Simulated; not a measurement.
# Au3Ga3Mg3Cd2H4O4, PBE: a self-consistent calculation at fixed positions

Program: an electronic-structure code (development build), plane waves with its own PAW datasets. The cell is a stack of two films. It was generated, and needn't be a real material.

## Input

Lengths are in Å, energies in eV and positions fractional. Keys for the starting density, mixing and convergence are left out.

```yaml
crystal:
  lattice:
    - [3.464669, -0.01347, 0.050401]
    - [-0.102702, 6.638678, -0.067643]
    - [0.187236, -0.128549, 12.967]
  atoms:
    - { symbol: Au, position: [0.952525, 0.844935, 0.490934] }
    - { symbol: Au, position: [0.481826, 0.329723, 0.302951] }
    - { symbol: Au, position: [0.469149, 0.82366, 0.110682] }
    - { symbol: Ga, position: [0.455948, 0.128247, 0.491125] }
    - { symbol: Ga, position: [0.487176, 0.698406, 0.327883] }
    - { symbol: Ga, position: [0.465123, 0.202906, 0.084718] }
    - { symbol: Mg, position: [0.973985, 0.454876, 0.492472] }
    - { symbol: Mg, position: [0.986863, 0.52915, 0.132238] }
    - { symbol: Mg, position: [0.985944, 0.030331, 0.270584] }
    - { symbol: Cd, position: [0.05204, 0.555746, 0.668536] }
    - { symbol: Cd, position: [0.573533, 0.039633, 0.80819] }
    - { symbol: H, position: [0.552255, 0.565872, 0.797196] }
    - { symbol: H, position: [0.041949, 0.045717, 0.671493] }
    - { symbol: H, position: [0.394966, 0.543048, 0.913072] }
    - { symbol: O, position: [0.045443, 0.168156, 0.911811] }
    - { symbol: O, position: [0.527335, 0.416987, 0.756362] }
    - { symbol: O, position: [0.029543, 0.924617, 0.718968] }
    - { symbol: H, position: [0.787615, 0.720303, 0.905378] }
    - { symbol: O, position: [0.486918, 0.742825, 0.910605] }
kpoints:
  mp_grid: { grid: [5, 3, 2], shift: [0.5, 0.5, 0.0] }
magnetization:
  spin_polarized: false
scf:
  occupations: { method: fermi_dirac }
  lower_state_search: "off"
hamiltonian:
  pseudopotentials: { kind: paw }
  xc: pbe
basis:
  ecutwfc: 420
```

## Result

- Free energy: -75406.2976 eV per cell, -3968.7525 eV per atom (its zero depends on the PAW datasets)
- Energy extrapolated to zero smearing: -75406.2223 eV per cell
- Valence electrons: 194
- k-points at the start of the run: 16
- Spin: not polarised

Electrons near each atom are the smooth valence density's integral over a sphere (radii in Å: Au 1.40, Ga 1.40, Mg 1.40, Cd 1.40, H 0.66, O 0.95). The spheres may overlap, only waves up to 11 Å⁻¹ are summed, and the values aren't ionic charges.

| Atom | Electrons |
|---|---|
| Au 1 | 17.89 |
| Au 2 | 17.94 |
| Au 3 | 17.86 |
| Ga 4 | 11.99 |
| Ga 5 | 11.94 |
| Ga 6 | 11.75 |
| Mg 7 | 9.13 |
| Mg 8 | 8.96 |
| Mg 9 | 8.96 |
| Cd 10 | 18.76 |
| Cd 11 | 18.73 |
| H 12 | 0.79 |
| H 13 | 0.93 |
| H 14 | 0.49 |
| O 15 | 5.40 |
| O 16 | 5.64 |
| O 17 | 5.76 |
| H 18 | 0.85 |
| O 19 | 5.67 |

Long-wave Fourier components of the smooth valence density, as its integral over the cell times exp(-iG·r), in electrons:

| h k l | d, Å | Re | Im |
|---|---|---|---|
| 0 0 1 | 12.961 | -14.4 | -9.96 |
| 0 1 0 | 6.637 | 10.5 | 6.42 |
| 0 0 2 | 6.481 | -12.3 | -2.86 |
| 0 1 -1 | 5.956 | 13.5 | -7.77 |
| 0 1 1 | 5.861 | 8.78 | 0.14 |
| 0 1 -2 | 4.683 | -4.31 | -9.72 |
| 0 1 2 | 4.592 | 21.6 | 23.7 |
| 0 0 3 | 4.320 | -18.3 | -23.3 |
| 0 1 -3 | 3.654 | -39.1 | 5.28 |
| 0 1 3 | 3.588 | -26.8 | -6.03 |
| 1 0 0 | 3.463 | -19.2 | -3.04 |
| 1 0 1 | 3.370 | -33.3 | 18.2 |
| 1 0 -1 | 3.322 | -23.7 | -20.6 |
| 0 2 0 | 3.319 | 7.27 | -2.95 |

This state isn't known to be the ground state.
